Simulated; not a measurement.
# Ba3Si4, PBE with spin-orbit coupling: a self-consistent calculation at fixed positions

Program: an electronic-structure code (development build), plane waves with its own PAW datasets. The cell is a known structure type with other elements put in, then strained and with its atoms displaced. It was generated, and needn't be a real material.

## Input

Lengths are in Å, energies in eV and positions fractional. Keys for the starting density, mixing and convergence are left out.

```yaml
crystal:
  lattice:
    - [0.077384, -0.055984, 5.106668]
    - [4.26389, -0.054107, 0.064027]
    - [1.967316, 9.483442, -2.629135]
  atoms:
    - { symbol: Ba, position: [0.997191, 0.498111, 0.998884] }
    - { symbol: Si, position: [0.359331, 0.632125, 0.732269] }
    - { symbol: Si, position: [0.633143, 0.372594, 0.264321] }
    - { symbol: Si, position: [0.436788, 0.062262, 0.864132] }
    - { symbol: Si, position: [0.571411, 0.948052, 0.133761] }
    - { symbol: Ba, position: [0.187452, 0.8193, 0.367422] }
    - { symbol: Ba, position: [0.820837, 0.177652, 0.628147] }
kpoints:
  mp_grid: { grid: [4, 4, 2], shift: [0.0, 0.5, 0.5] }
magnetization:
  noncollinear: true
  spin_orbit: true
scf:
  occupations: { method: fermi_dirac }
hamiltonian:
  pseudopotentials: { kind: paw_fr }
  xc: pbe
basis:
  ecutwfc: 420
```

## Result

- Free energy: -20408.9433 eV per cell, -2915.5633 eV per atom (its zero depends on the PAW datasets)
- Energy extrapolated to zero smearing: -20408.8772 eV per cell
- Valence electrons: 46
- k-points at the start of the run: 16
- Spin: spinor wavefunctions, with every site's spin moment under 0.01 μB

Electrons near each atom are the smooth valence density's integral over a sphere (radii in Å: Ba 1.40, Si 1.40). The spheres may overlap, only waves up to 11 Å⁻¹ are summed, and the values aren't ionic charges.

| Atom | Electrons |
|---|---|
| Ba 1 | 7.39 |
| Si 2 | 3.20 |
| Si 3 | 3.21 |
| Si 4 | 3.25 |
| Si 5 | 3.27 |
| Ba 6 | 7.41 |
| Ba 7 | 7.41 |

Long-wave Fourier components of the smooth valence density, as its integral over the cell times exp(-iG·r), in electrons:

| h k l | d, Å | Re | Im |
|---|---|---|---|
| 0 0 1 | 9.479 | 0.81 | -0.08 |
| 1 0 -1 | 4.956 | 3.26 | -0.03 |
| 1 0 0 | 4.902 | 3.67 | 0.02 |
| 0 0 2 | 4.739 | -0.26 | -0.05 |
| 0 1 0 | 4.181 | 0.26 | -0.11 |
| 0 1 1 | 4.135 | -0.52 | -0.09 |
| 1 0 -2 | 4.013 | -2.52 | 0.60 |
| 1 0 1 | 3.929 | -2.46 | 0.38 |
| 0 1 -1 | 3.575 | -9.11 | -0.10 |
| 0 1 2 | 3.492 | -8.97 | -0.41 |
| 1 1 0 | 3.320 | 4.15 | -0.05 |
| 1 -1 -1 | 3.224 | 3.95 | -0.29 |
| 1 1 -1 | 3.167 | -10.8 | 0.19 |
| 0 0 3 | 3.159 | 8.46 | 0.31 |

This state isn't known to be the ground state.
